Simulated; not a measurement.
# C8Gd4Mo4, r2SCAN: a self-consistent calculation at fixed positions

Program: an electronic-structure code (development build), plane waves with its own PAW datasets. The cell is a known structure type with other elements put in, then strained and with its atoms displaced. It was generated, and needn't be a real material.

## Input

Lengths are in Å, energies in eV and positions fractional. Keys for the starting density, mixing and convergence are left out.

```yaml
crystal:
  lattice:
    - [5.796079, -0.004192, 0.06532]
    - [-0.002421, 3.356234, -0.002647]
    - [0.127505, -0.008947, 11.355434]
  atoms:
    - { symbol: C, position: [0.136195, 0.280807, 0.769961] }
    - { symbol: C, position: [0.339227, 0.763268, 0.260387] }
    - { symbol: C, position: [0.653983, 0.305431, 0.749461] }
    - { symbol: C, position: [0.885582, 0.759047, 0.240608] }
    - { symbol: C, position: [0.760602, 0.279656, 0.992502] }
    - { symbol: C, position: [0.744253, 0.770804, 0.517956] }
    - { symbol: C, position: [0.226762, 0.238364, 0.497536] }
    - { symbol: C, position: [0.237842, 0.72861, 0.02232] }
    - { symbol: Gd, position: [0.060984, 0.263589, 0.168097] }
    - { symbol: Gd, position: [0.380322, 0.790152, 0.658215] }
    - { symbol: Gd, position: [0.576347, 0.268942, 0.347859] }
    - { symbol: Gd, position: [0.925724, 0.786945, 0.845651] }
    - { symbol: Mo, position: [0.473934, 0.242991, 0.91019] }
    - { symbol: Mo, position: [0.064084, 0.735727, 0.379927] }
    - { symbol: Mo, position: [0.914304, 0.254895, 0.608772] }
    - { symbol: Mo, position: [0.584659, 0.715831, 0.092005] }
kpoints:
  mp_grid: { grid: [3, 5, 2], shift: [0.5, 0.5, 0.0] }
magnetization:
  spin_polarized: false
scf:
  occupations: { method: fermi_dirac, width: 0.0139 }
  lower_state_search: standard
hamiltonian:
  pseudopotentials: { kind: paw }
  xc: r2scan
basis:
  ecutwfc: 500
```

## Result

- Free energy: -59233.1757 eV per cell, -3702.0735 eV per atom (its zero depends on the PAW datasets)
- Energy extrapolated to zero smearing: -59233.1707 eV per cell
- Valence electrons: 160
- k-points at the start of the run: 16
- Spin: not polarised

Electrons near each atom are the smooth valence density's integral over a sphere (radii in Å: C 1.06, Gd 1.40, Mo 1.40). The spheres may overlap, only waves up to 11 Å⁻¹ are summed, and the values aren't ionic charges.

| Atom | Electrons |
|---|---|
| C 1 | 3.78 |
| C 2 | 3.76 |
| C 3 | 3.76 |
| C 4 | 4.10 |
| C 5 | 3.93 |
| C 6 | 3.63 |
| C 7 | 3.63 |
| C 8 | 3.54 |
| Gd 9 | 16.35 |
| Gd 10 | 15.97 |
| Gd 11 | 15.97 |
| Gd 12 | 16.18 |
| Mo 13 | 12.90 |
| Mo 14 | 12.97 |
| Mo 15 | 12.74 |
| Mo 16 | 12.73 |

Long-wave Fourier components of the smooth valence density, as its integral over the cell times exp(-iG·r), in electrons:

| h k l | d, Å | Re | Im |
|---|---|---|---|
| 0 0 1 | 11.353 | 1.72 | -1.28 |
| 1 0 0 | 5.795 | 4.29 | 2.81 |
| 0 0 2 | 5.677 | -11.8 | 1.25 |
| 1 0 1 | 5.209 | -5.12 | 3.05 |
| 1 0 -1 | 5.115 | -3.41 | 6.09 |
| 1 0 2 | 4.102 | -16.1 | 2.58 |
| 1 0 -2 | 4.010 | -0.43 | 6.36 |
| 0 0 3 | 3.784 | 6.26 | 3.15 |
| 0 1 0 | 3.356 | -0.68 | -0.61 |
| 0 1 -1 | 3.220 | 5.34 | -5.17 |
| 0 1 1 | 3.217 | -8.61 | 7.26 |
| 1 0 3 | 3.202 | -29.3 | 0.14 |
| 1 0 -3 | 3.136 | -27.1 | -7.16 |
| 1 -1 0 | 2.906 | -4.59 | -4.62 |

This state isn't known to be the ground state.
